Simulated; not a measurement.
# Al2AuSe4, HSE06: a self-consistent calculation at fixed positions

Program: an electronic-structure code (development build), plane waves with its own PAW datasets. The cell is a known structure type with other elements put in, then strained and with its atoms displaced. It was generated, and needn't be a real material.

## Input

Lengths are in Å, energies in eV and positions fractional. Keys for the starting density, mixing and convergence are left out.

```yaml
crystal:
  lattice:
    - [-0.117324, 5.770737, -0.067303]
    - [5.588005, -0.117324, 0.163124]
    - [2.581876, 2.890023, -5.296612]
  atoms:
    - { symbol: Al, position: [0.732923, 0.246257, 0.520067] }
    - { symbol: Au, position: [0.992861, 0.011243, 0.994242] }
    - { symbol: Se, position: [0.402506, 0.41145, 0.719757] }
    - { symbol: Se, position: [0.587244, 0.130819, 0.272003] }
    - { symbol: Se, position: [0.87278, 0.859072, 0.725582] }
    - { symbol: Se, position: [0.13407, 0.596629, 0.286924] }
    - { symbol: Al, position: [0.502668, 0.501174, 0.003572] }
kpoints:
  mp_grid: { grid: [2, 2, 2], shift: [0, 0, 0] }
magnetization:
  spin_polarized: false
scf:
  occupations: { method: fermi_dirac }
hamiltonian:
  pseudopotentials: { kind: paw }
  xc: hse06
basis:
  ecutwfc: 420
```

## Result

The hybrid ran on the mesh above. Its free energy and density were then corrected to a 4×4×4 mesh, by adding the change that a PBE run showed between the two meshes.

- Free energy: -36113.8901 eV per cell, -5159.1272 eV per atom (its zero depends on the PAW datasets)
- Valence electrons: 89
- k-points at the start of the run: 8
- Spin: not polarised

Electrons near each atom are the smooth valence density's integral over a sphere (radii in Å: Al 1.40, Au 1.40, Se 1.40). The spheres may overlap, only waves up to 11 Å⁻¹ are summed, and the values aren't ionic charges.

| Atom | Electrons |
|---|---|
| Al 1 | 2.34 |
| Au 2 | 17.83 |
| Se 3 | 15.22 |
| Se 4 | 15.14 |
| Se 5 | 15.12 |
| Se 6 | 15.09 |
| Al 7 | 2.33 |

Long-wave Fourier components of the smooth valence density, as its integral over the cell times exp(-iG·r), in electrons:

| h k l | d, Å | Re | Im |
|---|---|---|---|
| 0 0 1 | 5.337 | 6.19 | 0.79 |
| 1 0 1 | 5.120 | 9.51 | 2.28 |
| 0 1 0 | 5.064 | 9.28 | -1.49 |
| 1 0 0 | 5.028 | 9.79 | 1.08 |
| 0 1 1 | 4.831 | 10.8 | -0.83 |
| 1 -1 0 | 4.092 | 15.0 | 0.70 |
| 1 1 1 | 3.930 | 14.7 | -1.16 |
| 1 -1 1 | 3.341 | 14.0 | 46.7 |
| 1 1 0 | 3.204 | 13.0 | 43.8 |
| 1 -1 -1 | 3.161 | 13.6 | -42.6 |
| 1 1 2 | 3.127 | 13.0 | -42.6 |
| 0 1 -1 | 3.080 | 17.7 | -0.48 |
| 1 0 2 | 3.058 | 17.1 | 3.75 |
| 1 0 -1 | 2.999 | 15.4 | -0.01 |

This state isn't known to be the ground state.
